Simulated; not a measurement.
# H2O4In2, a composed functional: a self-consistent calculation at fixed positions

Program: an electronic-structure code (development build), plane waves with its own PAW datasets. The cell is a known structure type with other elements put in, at an estimated volume, with no exact symmetry. It was generated, and needn't be a real material.

## Input

Lengths are in Å, energies in eV and positions fractional. Keys for the starting density, mixing and convergence are left out.

```yaml
crystal:
  lattice:
    - [5.22230854, 0.05775704, -0.00462832]
    - [0.05007116, 4.42368102, 0.01226524]
    - [-0.00287771, 0.008796, 3.2216425]
  atoms:
    - { symbol: H, position: [0.499549, 0.206202, 0.040686] }
    - { symbol: H, position: [0.028008, 0.753272, 0.489798] }
    - { symbol: O, position: [0.599797, 0.013406, 0.023487] }
    - { symbol: O, position: [0.120904, 0.984318, 0.478939] }
    - { symbol: O, position: [0.35797, 0.475808, 0.996208] }
    - { symbol: O, position: [0.877063, 0.505668, 0.533027] }
    - { symbol: In, position: [0.006675, 0.28266, 0.021649] }
    - { symbol: In, position: [0.495717, 0.756001, 0.521456] }
kpoints:
  mp_grid: { grid: [4, 4, 6], shift: [0.5, 0.0, 0.0] }
magnetization:
  spin_polarized: false
scf:
  occupations: { method: fermi_dirac, width: 0.0441 }
  lower_state_search: "off"
hamiltonian:
  pseudopotentials: { kind: paw }
  xc: { exchange: r2scan, correlation: pbesol }
basis:
  ecutwfc: 500
```

## Result

- Free energy: -13555.1144 eV per cell, -1694.3893 eV per atom (its zero depends on the PAW datasets)
- Energy extrapolated to zero smearing: -13555.1144 eV per cell
- Valence electrons: 52
- k-points at the start of the run: 48
- Spin: not polarised

Electrons near each atom are the smooth valence density's integral over a sphere (radii in Å: H 0.66, O 0.95, In 1.40). The spheres may overlap, only waves up to 11 Å⁻¹ are summed, and the values aren't ionic charges.

| Atom | Electrons |
|---|---|
| H 1 | 1.08 |
| H 2 | 0.81 |
| O 3 | 5.99 |
| O 4 | 5.88 |
| O 5 | 5.84 |
| O 6 | 5.87 |
| In 7 | 11.95 |
| In 8 | 11.74 |

Long-wave Fourier components of the smooth valence density, as the integral over the cell of the density times exp(-iG·r), in electrons:

| h k l | d, Å | Re | Im |
|---|---|---|---|
| 1 0 0 | 5.221 | 0.00 | -1.90 |
| 0 1 0 | 4.423 | -1.43 | -0.33 |
| 1 1 0 | 3.413 | -3.12 | -14.1 |
| 1 -1 0 | 3.338 | -2.85 | 13.8 |
| 0 0 1 | 3.222 | 0.10 | -0.41 |
| 1 0 -1 | 2.744 | 1.23 | 0.19 |
| 1 0 1 | 2.739 | 0.07 | -2.03 |
| 0 1 1 | 2.611 | -3.37 | -17.4 |
| 2 0 0 | 2.611 | 14.9 | -0.19 |
| 0 1 -1 | 2.597 | 0.34 | -13.5 |
| 1 1 1 | 2.346 | -2.07 | 10.3 |
| 1 1 -1 | 2.339 | -3.31 | 10.8 |
| 1 -1 -1 | 2.324 | -1.23 | 9.94 |
| 1 -1 1 | 2.312 | -0.64 | 9.51 |

This state isn't known to be the ground state.
